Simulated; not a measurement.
# Er4O8Mg2, PBE: a self-consistent calculation at fixed positions

Program: an electronic-structure code (development build), plane waves with its own PAW datasets. The cell is disordered. It was generated, and needn't be a real material.

## Input

Lengths are in Å, energies in eV and positions fractional. Keys for the starting density, mixing and convergence are left out.

```yaml
crystal:
  lattice:
    - [6.314382, -2.041078, 1.220967]
    - [-0.847236, 6.042725, 0.541719]
    - [0.124887, 0.298496, 5.810736]
  atoms:
    - { symbol: Er, position: [0.75158, 0.907309, 0.887037] }
    - { symbol: Er, position: [0.25271, 0.558794, 0.826759] }
    - { symbol: Er, position: [0.585588, 0.31397, 0.0244] }
    - { symbol: Er, position: [0.07847, 0.828382, 0.204738] }
    - { symbol: O, position: [0.599576, 0.89464, 0.525566] }
    - { symbol: O, position: [0.20261, 0.271783, 0.204326] }
    - { symbol: O, position: [0.369087, 0.807201, 0.405141] }
    - { symbol: O, position: [0.058221, 0.845631, 0.634853] }
    - { symbol: O, position: [0.426734, 0.098629, 0.585353] }
    - { symbol: O, position: [0.269108, 0.343183, 0.467015] }
    - { symbol: O, position: [0.446057, 0.617084, 0.253249] }
    - { symbol: O, position: [0.921334, 0.505571, 0.666197] }
    - { symbol: Mg, position: [0.892728, 0.261168, 0.417052] }
    - { symbol: Mg, position: [0.615169, 0.502474, 0.508054] }
kpoints:
  mp_grid: { grid: [3, 4, 3], shift: [0.5, 0.0, 0.5] }
magnetization:
  spin_polarized: false
scf:
  occupations: { method: fermi_dirac }
  lower_state_search: "off"
hamiltonian:
  pseudopotentials: { kind: paw }
  xc: pbe
basis:
  ecutwfc: 420
```

## Result

- Free energy: -56719.4185 eV per cell, -4051.3870 eV per atom (its zero depends on the PAW datasets)
- Energy extrapolated to zero smearing: -56718.3137 eV per cell
- Valence electrons: 156
- k-points at the start of the run: 19
- Spin: not polarised

Electrons near each atom are the smooth valence density's integral over a sphere (radii in Å: Er 1.40, O 0.95, Mg 1.40). The spheres may overlap, only waves up to 11 Å⁻¹ are summed, and the values aren't ionic charges.

| Atom | Electrons |
|---|---|
| Er 1 | 20.06 |
| Er 2 | 19.98 |
| Er 3 | 20.01 |
| Er 4 | 20.02 |
| O 5 | 5.51 |
| O 6 | 5.56 |
| O 7 | 5.42 |
| O 8 | 5.40 |
| O 9 | 5.37 |
| O 10 | 5.45 |
| O 11 | 5.49 |
| O 12 | 5.52 |
| Mg 13 | 9.07 |
| Mg 14 | 9.18 |

Long-wave Fourier components of the smooth valence density, as its integral over the cell times exp(-iG·r), in electrons:

| h k l | d, Å | Re | Im |
|---|---|---|---|
| 1 0 0 | 5.925 | -6.83 | -3.19 |
| 0 0 1 | 5.556 | 5.75 | 1.89 |
| 0 1 0 | 5.423 | -9.12 | 11.5 |
| 1 -1 0 | 5.380 | 2.05 | 0.32 |
| 1 0 1 | 4.733 | -13.6 | 1.53 |
| 0 1 1 | 4.443 | -3.97 | -6.61 |
| 1 -1 1 | 3.880 | -16.7 | -7.83 |
| 1 -1 -1 | 3.851 | 29.5 | 2.36 |
| 1 0 -1 | 3.601 | 6.24 | 12.7 |
| 0 1 -1 | 3.490 | 6.75 | 7.35 |
| 1 1 0 | 3.326 | 20.9 | 31.3 |
| 1 1 1 | 3.318 | -7.64 | 16.7 |
| 2 -1 0 | 3.296 | -0.60 | 1.81 |
| 2 -1 1 | 3.047 | -12.0 | 20.7 |

This state isn't known to be the ground state.
